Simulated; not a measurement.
# Pt2Mg6, a composed functional: a self-consistent calculation at fixed positions

Program: an electronic-structure code (development build), plane waves with its own PAW datasets. The cell is a known structure type with other elements put in, at an estimated volume. It was generated, and needn't be a real material.

## Input

Lengths are in Å, energies in eV and positions fractional. Keys for the starting density, mixing and convergence are left out.

```yaml
crystal:
  lattice:
    - [5.089909, 0.0, 0.0]
    - [0.0, 5.089909, 0.0]
    - [0.0, 0.0, 5.089909]
  atoms:
    - { symbol: Pt, position: [0.0, 0.0, 0.0] }
    - { symbol: Pt, position: [0.5, 0.5, 0.5] }
    - { symbol: Mg, position: [0.25, 0.0, 0.5] }
    - { symbol: Mg, position: [0.5, 0.75, 0.0] }
    - { symbol: Mg, position: [0.75, 0.0, 0.5] }
    - { symbol: Mg, position: [0.5, 0.25, 0.0] }
    - { symbol: Mg, position: [0.0, 0.5, 0.75] }
    - { symbol: Mg, position: [0.0, 0.5, 0.25] }
kpoints:
  mp_grid: { grid: [4, 4, 4], shift: [0.0, 0.0, 0.0] }
magnetization:
  spin_polarized: false
scf:
  occupations: { method: gaussian, width: 0.0165 }
  lower_state_search: "off"
hamiltonian:
  pseudopotentials: { kind: paw }
  xc:
    exchange: { pbe: { weight: 1.0, kappa: 0.637, mu: 0.2429 } }
    correlation: lda
basis:
  ecutwfc: 420
```

## Result

- Free energy: -36913.9576 eV per cell, -4614.2447 eV per atom (its zero depends on the PAW datasets)
- Energy extrapolated to zero smearing: -36913.9576 eV per cell
- Valence electrons: 96
- k-points at the start of the run: 10
- Spin: not polarised

Electrons near each atom are the smooth valence density's integral over a sphere (radii in Å: Pt 1.40, Mg 1.40). The spheres may overlap, only waves up to 11 Å⁻¹ are summed, and the values aren't ionic charges.

| Atom | Electrons |
|---|---|
| Pt 1 | 17.07 |
| Pt 2 | 17.07 |
| Mg 3 | 9.22 |
| Mg 4 | 9.22 |
| Mg 5 | 9.22 |
| Mg 6 | 9.22 |
| Mg 7 | 9.22 |
| Mg 8 | 9.22 |

Long-wave Fourier components of the smooth valence density, as its integral over the cell times exp(-iG·r), in electrons:

| h k l | d, Å | Re | Im |
|---|---|---|---|
| 0 1 1 | 3.599 | 9.95 | 0.00 |
| 0 1 -1 | 3.599 | 9.95 | 0.00 |
| 1 0 1 | 3.599 | 9.95 | 0.00 |
| 1 0 -1 | 3.599 | 9.95 | 0.00 |
| 1 1 0 | 3.599 | 9.95 | 0.00 |
| 1 -1 0 | 3.599 | 9.95 | 0.00 |
| 0 0 2 | 2.545 | 31.4 | 0.00 |
| 0 2 0 | 2.545 | 31.4 | 0.00 |
| 2 0 0 | 2.545 | 31.4 | 0.00 |
| 0 1 2 | 2.276 | 24.8 | 0.00 |
| 0 1 -2 | 2.276 | 24.8 | 0.00 |
| 0 2 1 | 2.276 | -24.8 | 0.00 |
| 0 2 -1 | 2.276 | -24.8 | 0.00 |
| 1 0 2 | 2.276 | -24.8 | 0.00 |

This state isn't known to be the ground state.
